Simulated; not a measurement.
# Ni8Ce2Cd2, PBE: a self-consistent calculation at fixed positions

Program: an electronic-structure code (development build), plane waves with its own PAW datasets. The cell matches entry 7222711 of the Crystallography Open Database, at 0.970 times its volume per atom.

## Input

Lengths are in Å, energies in eV and positions fractional. Keys for the starting density, mixing and convergence are left out.

```yaml
crystal:
  lattice:
    - [3.49866807, 3.49866807, 6.99733614]
    - [6.99733614, 3.49866807, 3.49866807]
    - [3.49866807, 6.99733614, 3.49866807]
  atoms:
    - { symbol: Ni, position: [0.312835, 0.312835, 0.312835] }
    - { symbol: Ni, position: [0.812835, 0.812835, 0.812835] }
    - { symbol: Ni, position: [0.061495, 0.564175, 0.061495] }
    - { symbol: Ni, position: [0.561495, 0.064175, 0.561495] }
    - { symbol: Ni, position: [0.064175, 0.561495, 0.561495] }
    - { symbol: Ni, position: [0.564175, 0.061495, 0.061495] }
    - { symbol: Ni, position: [0.061495, 0.061495, 0.564175] }
    - { symbol: Ni, position: [0.561495, 0.561495, 0.064175] }
    - { symbol: Ce, position: [0.125, 0.125, 0.125] }
    - { symbol: Ce, position: [0.625, 0.625, 0.625] }
    - { symbol: Cd, position: [0.0, 0.0, 0.0] }
    - { symbol: Cd, position: [0.5, 0.5, 0.5] }
kpoints:
  mp_grid: { grid: [4, 4, 4], shift: [0.0, 0.0, 0.0] }
magnetization:
  spin_polarized: true
scf:
  occupations: { method: fermi_dirac }
hamiltonian:
  pseudopotentials: { kind: paw }
  xc: pbe
basis:
  ecutwfc: 420
```

## Result

- Free energy: -76382.0755 eV per cell, -6365.1730 eV per atom (its zero depends on the PAW datasets)
- Energy extrapolated to zero smearing: -76381.9258 eV per cell
- Valence electrons: 208
- k-points at the start of the run: 13
- Spin: collinear, with every site's spin moment under 0.01 μB

Electrons near each atom are the smooth valence density's integral over a sphere (radii in Å: Ni 1.38, Ce 1.40, Cd 1.40). The spheres may overlap, only waves up to 11 Å⁻¹ are summed, and the values aren't ionic charges.

| Atom | Electrons |
|---|---|
| Ni 1 | 17.91 |
| Ni 2 | 17.91 |
| Ni 3 | 17.91 |
| Ni 4 | 17.91 |
| Ni 5 | 17.91 |
| Ni 6 | 17.91 |
| Ni 7 | 17.91 |
| Ni 8 | 17.91 |
| Ce 9 | 9.42 |
| Ce 10 | 9.42 |
| Cd 11 | 18.83 |
| Cd 12 | 18.83 |

Long-wave Fourier components of the smooth valence density, as the integral over the cell of the density times exp(-iG·r), in electrons:

| h k l | d, Å | Re | Im |
|---|---|---|---|
| 0 1 1 | 4.040 | -11.1 | 30.1 |
| 1 0 1 | 4.040 | -11.1 | 30.1 |
| 1 1 0 | 4.040 | -11.1 | 30.1 |
| 2 2 2 | 4.040 | -11.1 | -30.1 |
| 1 2 1 | 3.499 | 17.0 | 0.00 |
| 1 1 2 | 3.499 | 17.0 | 0.00 |
| 2 1 1 | 3.499 | 17.0 | 0.00 |
| 0 1 -1 | 2.474 | 29.1 | 0.00 |
| 1 -1 0 | 2.474 | 29.1 | 0.00 |
| 2 3 3 | 2.474 | 29.1 | 0.00 |
| 1 0 -1 | 2.474 | 29.1 | 0.00 |
| 3 2 3 | 2.474 | 29.1 | 0.00 |
| 3 3 2 | 2.474 | 29.1 | 0.00 |
| 0 2 0 | 2.110 | 50.7 | -34.4 |

This state isn't known to be the ground state. An open f shell has many self-consistent states, and a run often ends in a higher one.
